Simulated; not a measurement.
# Os2O4, r2SCAN: a self-consistent calculation at fixed positions

Program: an electronic-structure code (development build), plane waves with its own PAW datasets. The cell is a known structure type with other elements put in, at an estimated volume. It was generated, and needn't be a real material.

## Input

Lengths are in Å, energies in eV and positions fractional. Keys for the starting density, mixing and convergence are left out.

```yaml
crystal:
  lattice:
    - [4.60290392, 0.0, 0.0]
    - [0.0, 4.60290392, 0.0]
    - [0.0, 0.0, 3.02572661]
  atoms:
    - { symbol: Os, position: [0.0, 0.0, 0.0], spin: 4.0 }
    - { symbol: Os, position: [0.5, 0.5, 0.5], spin: 4.0 }
    - { symbol: O, position: [0.304, 0.304, 0.0] }
    - { symbol: O, position: [0.696, 0.696, 0.0] }
    - { symbol: O, position: [0.804, 0.196, 0.5] }
    - { symbol: O, position: [0.196, 0.804, 0.5] }
kpoints:
  mp_grid: { grid: [4, 4, 6], shift: [0.5, 0.5, 0.5] }
magnetization:
  spin_polarized: true
scf:
  occupations: { method: fermi_dirac }
hamiltonian:
  pseudopotentials: { kind: paw }
  xc: r2scan
basis:
  ecutwfc: 500
```

## Result

- Free energy: -25065.2869 eV per cell, -4177.5478 eV per atom (its zero depends on the PAW datasets)
- Energy extrapolated to zero smearing: -25065.2258 eV per cell
- Valence electrons: 56
- k-points at the start of the run: 48 (the crystal's symmetry wasn't imposed)
- Spin: collinear
- Total spin moment of the cell: about 0.0 μB

Electrons near each atom are the smooth valence density's integral over a sphere (radii in Å: Os 1.40, O 0.95). The spheres may overlap, only waves up to 11 Å⁻¹ are summed, and the values aren't ionic charges. The spin moments are the program's own, from other spheres that don't overlap.

| Atom | Electrons | Spin moment, μB |
|---|---|---|
| Os 1 | 15.50 | -0.55 |
| Os 2 | 15.50 | 0.55 |
| O 3 | 5.84 | 0.04 |
| O 4 | 5.84 | 0.04 |
| O 5 | 5.84 | -0.04 |
| O 6 | 5.84 | -0.04 |

Long-wave Fourier components of the smooth valence density, as its integral over the cell times exp(-iG·r), in electrons:

| h k l | d, Å | Re | Im |
|---|---|---|---|
| 1 1 0 | 3.255 | 21.3 | 0.00 |
| 1 -1 0 | 3.255 | 21.3 | 0.00 |
| 0 1 1 | 2.528 | 9.62 | 0.00 |
| 0 1 -1 | 2.528 | 9.62 | 0.00 |
| 1 0 1 | 2.528 | 9.62 | 0.00 |
| 1 0 -1 | 2.528 | 9.62 | 0.00 |
| 0 2 0 | 2.301 | 1.99 | 0.00 |
| 2 0 0 | 2.301 | 1.99 | 0.00 |
| 1 1 1 | 2.216 | -12.1 | 0.00 |
| 1 1 -1 | 2.216 | -12.1 | 0.00 |
| 1 -1 1 | 2.216 | 12.1 | 0.00 |
| 1 -1 -1 | 2.216 | 12.1 | 0.00 |
| 1 2 0 | 2.058 | 7.50 | 0.00 |
| 1 -2 0 | 2.058 | -7.50 | 0.00 |

This state isn't known to be the ground state.
